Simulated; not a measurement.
# SnLuNa2, r2SCAN: a self-consistent calculation at fixed positions

Program: an electronic-structure code (development build), plane waves with its own PAW datasets. The cell is a known structure type with other elements put in, then strained and with its atoms displaced. It was generated, and needn't be a real material.

## Input

Lengths are in Å, energies in eV and positions fractional. Keys for the starting density, mixing and convergence are left out.

```yaml
crystal:
  lattice:
    - [0.023601, 3.398556, 3.348532]
    - [3.414198, 0.014977, 3.357156]
    - [3.419398, 3.412379, 0.009778]
  atoms:
    - { symbol: Sn, position: [0.516102, 0.504596, 0.474006] }
    - { symbol: Lu, position: [0.018374, 0.981411, 0.007531] }
    - { symbol: Na, position: [0.260217, 0.24072, 0.237305] }
    - { symbol: Na, position: [0.741433, 0.754462, 0.743001] }
kpoints:
  mp_grid: { grid: [5, 5, 5], shift: [0.5, 0.5, 0.5] }
magnetization:
  spin_polarized: false
scf:
  occupations: { method: fermi_dirac }
  lower_state_search: "off"
hamiltonian:
  pseudopotentials: { kind: paw }
  xc: r2scan
basis:
  ecutwfc: 500
```

## Result

- Free energy: -23758.2316 eV per cell, -5939.5579 eV per atom (its zero depends on the PAW datasets)
- Energy extrapolated to zero smearing: -23758.1999 eV per cell
- Valence electrons: 57
- k-points at the start of the run: 63
- Spin: not polarised

Electrons near each atom are the smooth valence density's integral over a sphere (radii in Å: Sn 1.40, Lu 1.40, Na 1.40). The spheres may overlap, only waves up to 11 Å⁻¹ are summed, and the values aren't ionic charges.

| Atom | Electrons |
|---|---|
| Sn 1 | 12.47 |
| Lu 2 | 22.92 |
| Na 3 | 8.68 |
| Na 4 | 8.69 |

Long-wave Fourier components of the smooth valence density, as its integral over the cell times exp(-iG·r), in electrons:

| h k l | d, Å | Re | Im |
|---|---|---|---|
| 1 1 1 | 3.925 | 9.45 | -1.24 |
| 0 0 1 | 3.910 | 9.87 | -2.55 |
| 0 1 0 | 3.902 | 9.99 | 2.58 |
| 1 0 0 | 3.889 | 8.53 | -1.23 |
| 0 1 1 | 3.405 | 13.4 | 1.42 |
| 1 0 1 | 3.398 | 13.2 | -3.20 |
| 1 1 0 | 3.348 | 13.2 | -1.27 |
| 1 1 2 | 2.415 | 33.0 | 1.48 |
| 1 -1 0 | 2.395 | 32.6 | -4.11 |
| 1 2 1 | 2.394 | 33.0 | 2.10 |
| 2 1 1 | 2.385 | 32.8 | -2.02 |
| 0 1 -1 | 2.384 | 32.7 | 0.62 |
| 1 0 -1 | 2.381 | 32.6 | -3.47 |
| 1 2 2 | 2.058 | 8.40 | -0.48 |

This state isn't known to be the ground state.
